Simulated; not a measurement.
# Tm8, PBE: a self-consistent calculation at fixed positions

Program: an electronic-structure code (development build), plane waves with its own PAW datasets. The cell is strained, with displaced atoms. It was generated, and needn't be a real material.

## Input

Lengths are in Å, energies in eV and positions fractional. Keys for the starting density, mixing and convergence are left out.

```yaml
crystal:
  lattice:
    - [3.459591, 6.126539, 0.129207]
    - [-3.544683, 6.175667, 0.084682]
    - [0.035009, 0.097094, 5.591081]
  atoms:
    - { symbol: Tm, position: [0.146649, 0.17866, 0.270768] }
    - { symbol: Tm, position: [0.173383, 0.662414, 0.246866] }
    - { symbol: Tm, position: [0.662546, 0.155733, 0.254056] }
    - { symbol: Tm, position: [0.669816, 0.660787, 0.233575] }
    - { symbol: Tm, position: [0.346157, 0.328525, 0.716952] }
    - { symbol: Tm, position: [0.33359, 0.803864, 0.722241] }
    - { symbol: Tm, position: [0.831828, 0.33064, 0.756382] }
    - { symbol: Tm, position: [0.836188, 0.835466, 0.75147] }
kpoints:
  mp_grid: { grid: [3, 3, 3], shift: [0.0, 0.5, 0.5] }
magnetization:
  spin_polarized: false
scf:
  occupations: { method: fermi_dirac }
  lower_state_search: "off"
hamiltonian:
  pseudopotentials: { kind: paw }
  xc: pbe
basis:
  ecutwfc: 420
```

## Result

- Free energy: -103290.9564 eV per cell, -12911.3696 eV per atom (its zero depends on the PAW datasets)
- Energy extrapolated to zero smearing: -103289.5598 eV per cell
- Valence electrons: 184
- k-points at the start of the run: 14
- Spin: not polarised

Electrons near each atom are the smooth valence density's integral over a sphere (radii in Å: Tm 1.40). The spheres may overlap, only waves up to 11 Å⁻¹ are summed, and the values aren't ionic charges.

| Atom | Electrons |
|---|---|
| Tm 1 | 20.93 |
| Tm 2 | 20.93 |
| Tm 3 | 20.94 |
| Tm 4 | 20.93 |
| Tm 5 | 20.96 |
| Tm 6 | 20.92 |
| Tm 7 | 20.93 |
| Tm 8 | 20.92 |

Long-wave Fourier components of the smooth valence density, as its integral over the cell times exp(-iG·r), in electrons:

| h k l | d, Å | Re | Im |
|---|---|---|---|
| 1 1 0 | 6.148 | 4.82 | 3.35 |
| 0 1 0 | 6.123 | -3.69 | 0.33 |
| 1 0 0 | 6.048 | 0.01 | 1.75 |
| 0 0 1 | 5.588 | -7.37 | -0.47 |
| 1 1 1 | 4.209 | -2.42 | 3.52 |
| 1 0 1 | 4.164 | 1.87 | 7.63 |
| 0 1 1 | 4.140 | -3.53 | 3.45 |
| 0 1 -1 | 4.115 | -0.54 | 5.12 |
| 1 1 -1 | 4.065 | 2.63 | -5.61 |
| 1 0 -1 | 4.048 | 2.64 | 11.3 |
| 1 2 0 | 3.559 | -1.38 | 9.81 |
| 2 1 0 | 3.515 | 0.51 | -9.93 |
| 1 -1 0 | 3.502 | -0.13 | 5.66 |
| 2 2 0 | 3.074 | -63.5 | -3.59 |

This state isn't known to be the ground state.
